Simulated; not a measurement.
# Ca2Ti2O6, r2SCAN +U: a self-consistent calculation at fixed positions

Program: an electronic-structure code (development build), plane waves with its own PAW datasets. The cell matches entry 1011211 of the Crystallography Open Database, at 1.045 times its volume per atom.

## Input

Lengths are in Å, energies in eV and positions fractional. Keys for the starting density, mixing and convergence are left out.

```yaml
crystal:
  lattice:
    - [3.8514948, 0.0, 3.8514948]
    - [0.0, 3.8514948, 0.0]
    - [3.8514948, 0.0, -3.8514948]
  atoms:
    - { symbol: Ca, position: [0.0, 0.0, 0.0] }
    - { symbol: Ca, position: [0.5, 0.0, 0.5] }
    - { symbol: Ti, position: [0.0, 0.5, 0.5] }
    - { symbol: Ti, position: [0.5, 0.5, 0.0] }
    - { symbol: O, position: [0.25, 0.5, 0.25] }
    - { symbol: O, position: [0.75, 0.5, 0.75] }
    - { symbol: O, position: [0.25, 0.5, 0.75] }
    - { symbol: O, position: [0.75, 0.5, 0.25] }
    - { symbol: O, position: [0.0, 0.0, 0.5] }
    - { symbol: O, position: [0.5, 0.0, 0.0] }
kpoints:
  mp_grid: { grid: [4, 5, 4], shift: [0.5, 0.5, 0.5] }
magnetization:
  spin_polarized: false
scf:
  occupations: { method: fermi_dirac }
hamiltonian:
  pseudopotentials: { kind: paw }
  xc: r2scan
  hubbard:
    projectors: all-electron-ortho-atomic
    sites: [{ species: Ti, l: d, u_eff: 2.23 }]
basis:
  ecutwfc: 500
```

## Result

- Free energy: -12077.9753 eV per cell, -1207.7975 eV per atom (its zero depends on the PAW datasets)
- Energy extrapolated to zero smearing: -12077.9753 eV per cell
- Valence electrons: 80
- k-points at the start of the run: 9
- Spin: not polarised

Electrons near each atom are the smooth valence density's integral over a sphere (radii in Å: Ca 1.40, Ti 1.40, O 0.95). The spheres may overlap, only waves up to 11 Å⁻¹ are summed, and the values aren't ionic charges.

| Atom | Electrons |
|---|---|
| Ca 1 | 8.34 |
| Ca 2 | 8.34 |
| Ti 3 | 12.21 |
| Ti 4 | 12.21 |
| O 5 | 5.80 |
| O 6 | 5.80 |
| O 7 | 5.80 |
| O 8 | 5.80 |
| O 9 | 5.80 |
| O 10 | 5.80 |

Eigenvalues of the Hubbard occupation matrices (for one spin):

- Ti 3 3d: 0.17 0.17 0.17 0.30 0.30
- Ti 4 3d: 0.17 0.17 0.17 0.30 0.30

Long-wave Fourier components of the smooth valence density, as its integral over the cell times exp(-iG·r), in electrons:

| h k l | d, Å | Re | Im |
|---|---|---|---|
| 0 1 0 | 3.852 | -13.7 | 0.00 |
| 1 0 1 | 3.852 | -13.7 | 0.00 |
| 1 0 -1 | 3.852 | -13.7 | 0.00 |
| 0 0 2 | 2.723 | 14.8 | 0.00 |
| 1 1 1 | 2.723 | 14.8 | 0.00 |
| 1 1 -1 | 2.723 | 14.8 | 0.00 |
| 1 -1 1 | 2.723 | 14.8 | 0.00 |
| 1 -1 -1 | 2.723 | 14.8 | 0.00 |
| 2 0 0 | 2.723 | 14.8 | 0.00 |
| 0 1 2 | 2.224 | 18.6 | 0.00 |
| 0 1 -2 | 2.224 | 18.6 | 0.00 |
| 2 1 0 | 2.224 | 18.6 | 0.00 |
| 2 -1 0 | 2.224 | 18.6 | 0.00 |
| 0 2 0 | 1.926 | 33.2 | 0.00 |

This state isn't known to be the ground state.
